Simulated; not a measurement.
# Cu2F4, r2SCAN: a self-consistent calculation at fixed positions

Program: an electronic-structure code (development build), plane waves with its own PAW datasets. The cell is strained, with displaced atoms. It was generated, and needn't be a real material.

## Input

Lengths are in Å, energies in eV and positions fractional. Keys for the starting density, mixing and convergence are left out.

```yaml
crystal:
  lattice:
    - [3.3438, -0.065423, -0.024126]
    - [-0.090334, 4.503588, 0.095909]
    - [0.510742, 0.085719, 4.444483]
  atoms:
    - { symbol: Cu, position: [0.997857, 0.001699, 0.990548] }
    - { symbol: Cu, position: [0.503188, 0.502172, 0.501651] }
    - { symbol: F, position: [0.959098, 0.297353, 0.303045] }
    - { symbol: F, position: [0.540521, 0.793024, 0.210786] }
    - { symbol: F, position: [0.044991, 0.707044, 0.695227] }
    - { symbol: F, position: [0.452044, 0.203808, 0.794638] }
kpoints:
  mp_grid: { grid: [5, 4, 4], shift: [0.5, 0.5, 0.0] }
magnetization:
  spin_polarized: false
scf:
  occupations: { method: fermi_dirac }
  lower_state_search: "off"
hamiltonian:
  pseudopotentials: { kind: paw }
  xc: r2scan
basis:
  ecutwfc: 500
```

## Result

- Free energy: -16500.0240 eV per cell, -2750.0040 eV per atom (its zero depends on the PAW datasets)
- Energy extrapolated to zero smearing: -16499.9654 eV per cell
- Valence electrons: 66
- k-points at the start of the run: 40
- Spin: not polarised

Electrons near each atom are the smooth valence density's integral over a sphere (radii in Å: Cu 1.40, F 0.96). The spheres may overlap, only waves up to 11 Å⁻¹ are summed, and the values aren't ionic charges.

| Atom | Electrons |
|---|---|
| Cu 1 | 18.94 |
| Cu 2 | 19.20 |
| F 3 | 6.72 |
| F 4 | 6.76 |
| F 5 | 6.74 |
| F 6 | 6.77 |

Long-wave Fourier components of the smooth valence density, as its integral over the cell times exp(-iG·r), in electrons:

| h k l | d, Å | Re | Im |
|---|---|---|---|
| 0 1 0 | 4.498 | -0.04 | 0.13 |
| 0 0 1 | 4.445 | -0.94 | 1.05 |
| 1 0 0 | 3.322 | 0.07 | 0.10 |
| 0 1 1 | 3.231 | 31.7 | 0.37 |
| 0 1 -1 | 3.096 | 30.7 | -1.54 |
| 1 0 1 | 2.811 | 27.4 | 0.60 |
| 1 -1 0 | 2.731 | 22.1 | 0.24 |
| 1 1 0 | 2.618 | 21.6 | -0.59 |
| 1 0 -1 | 2.533 | 15.9 | -0.85 |
| 1 -1 1 | 2.395 | 18.2 | 1.31 |
| 1 1 1 | 2.373 | -17.7 | 1.40 |
| 1 -1 -1 | 2.264 | -14.4 | -0.73 |
| 0 2 0 | 2.249 | 9.72 | -0.55 |
| 0 0 2 | 2.223 | 10.0 | 1.40 |

This state isn't known to be the ground state.
